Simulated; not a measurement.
# K3MgTa2O9, PBE: a self-consistent calculation at fixed positions

Program: an electronic-structure code (development build), plane waves with its own PAW datasets. The cell is a known structure type with other elements put in, at an estimated volume. It was generated, and needn't be a real material.

## Input

Lengths are in Å, energies in eV and positions fractional. Keys for the starting density, mixing and convergence are left out.

```yaml
crystal:
  lattice:
    - [5.781236, 0.0, 0.0]
    - [-2.890613, 5.006697, 0.0]
    - [0.0, 0.0, 7.102835]
  atoms:
    - { symbol: K, position: [0.33333, 0.66667, 0.665] }
    - { symbol: K, position: [0.66667, 0.33333, 0.335] }
    - { symbol: K, position: [0.0, 0.0, 0.0] }
    - { symbol: Mg, position: [0.0, 0.0, 0.5] }
    - { symbol: Ta, position: [0.33333, 0.66667, 0.1776] }
    - { symbol: Ta, position: [0.66667, 0.33333, 0.8224] }
    - { symbol: O, position: [0.5, 0.0, 0.0] }
    - { symbol: O, position: [0.0, 0.5, 0.0] }
    - { symbol: O, position: [0.5, 0.5, 0.0] }
    - { symbol: O, position: [0.17082, 0.34164, 0.32515] }
    - { symbol: O, position: [0.65836, 0.82918, 0.32515] }
    - { symbol: O, position: [0.17082, 0.82918, 0.32515] }
    - { symbol: O, position: [0.34164, 0.17082, 0.67485] }
    - { symbol: O, position: [0.82918, 0.65836, 0.67485] }
    - { symbol: O, position: [0.82918, 0.17082, 0.67485] }
kpoints:
  mp_grid: { grid: [4, 4, 3], shift: [0.0, 0.0, 0.0] }
magnetization:
  spin_polarized: false
scf:
  occupations: { method: fermi_dirac }
  lower_state_search: "off"
hamiltonian:
  pseudopotentials: { kind: paw }
  xc: pbe
basis:
  ecutwfc: 420
```

## Result

- Free energy: -31518.5084 eV per cell, -2101.2339 eV per atom (its zero depends on the PAW datasets)
- Energy extrapolated to zero smearing: -31518.3206 eV per cell
- Valence electrons: 117
- k-points at the start of the run: 9
- Spin: not polarised

Electrons near each atom are the smooth valence density's integral over a sphere (radii in Å: K 1.40, Mg 1.40, Ta 1.40, O 0.95). The spheres may overlap, only waves up to 11 Å⁻¹ are summed, and the values aren't ionic charges.

| Atom | Electrons |
|---|---|
| K 1 | 7.89 |
| K 2 | 7.89 |
| K 3 | 7.89 |
| Mg 4 | 9.45 |
| Ta 5 | 11.83 |
| Ta 6 | 11.83 |
| O 7 | 5.64 |
| O 8 | 5.64 |
| O 9 | 5.64 |
| O 10 | 5.64 |
| O 11 | 5.64 |
| O 12 | 5.64 |
| O 13 | 5.64 |
| O 14 | 5.64 |
| O 15 | 5.64 |

Long-wave Fourier components of the smooth valence density, as its integral over the cell times exp(-iG·r), in electrons:

| h k l | d, Å | Re | Im |
|---|---|---|---|
| 0 0 1 | 7.103 | 2.01 | 0.00 |
| 0 1 0 | 5.007 | -2.11 | 0.00 |
| 1 -1 0 | 5.007 | -2.11 | 0.00 |
| 1 0 0 | 5.007 | -2.11 | 0.00 |
| 0 1 1 | 4.092 | 3.02 | 0.00 |
| 0 1 -1 | 4.092 | -21.5 | 0.00 |
| 1 0 1 | 4.092 | -21.5 | 0.00 |
| 1 0 -1 | 4.092 | 3.02 | 0.00 |
| 1 -1 1 | 4.092 | 3.02 | 0.00 |
| 1 -1 -1 | 4.092 | -21.5 | 0.00 |
| 0 0 2 | 3.551 | -4.15 | 0.00 |
| 0 1 2 | 2.897 | 20.9 | 0.00 |
| 0 1 -2 | 2.897 | 2.28 | 0.00 |
| 1 -1 2 | 2.897 | 20.9 | 0.00 |

This state isn't known to be the ground state.
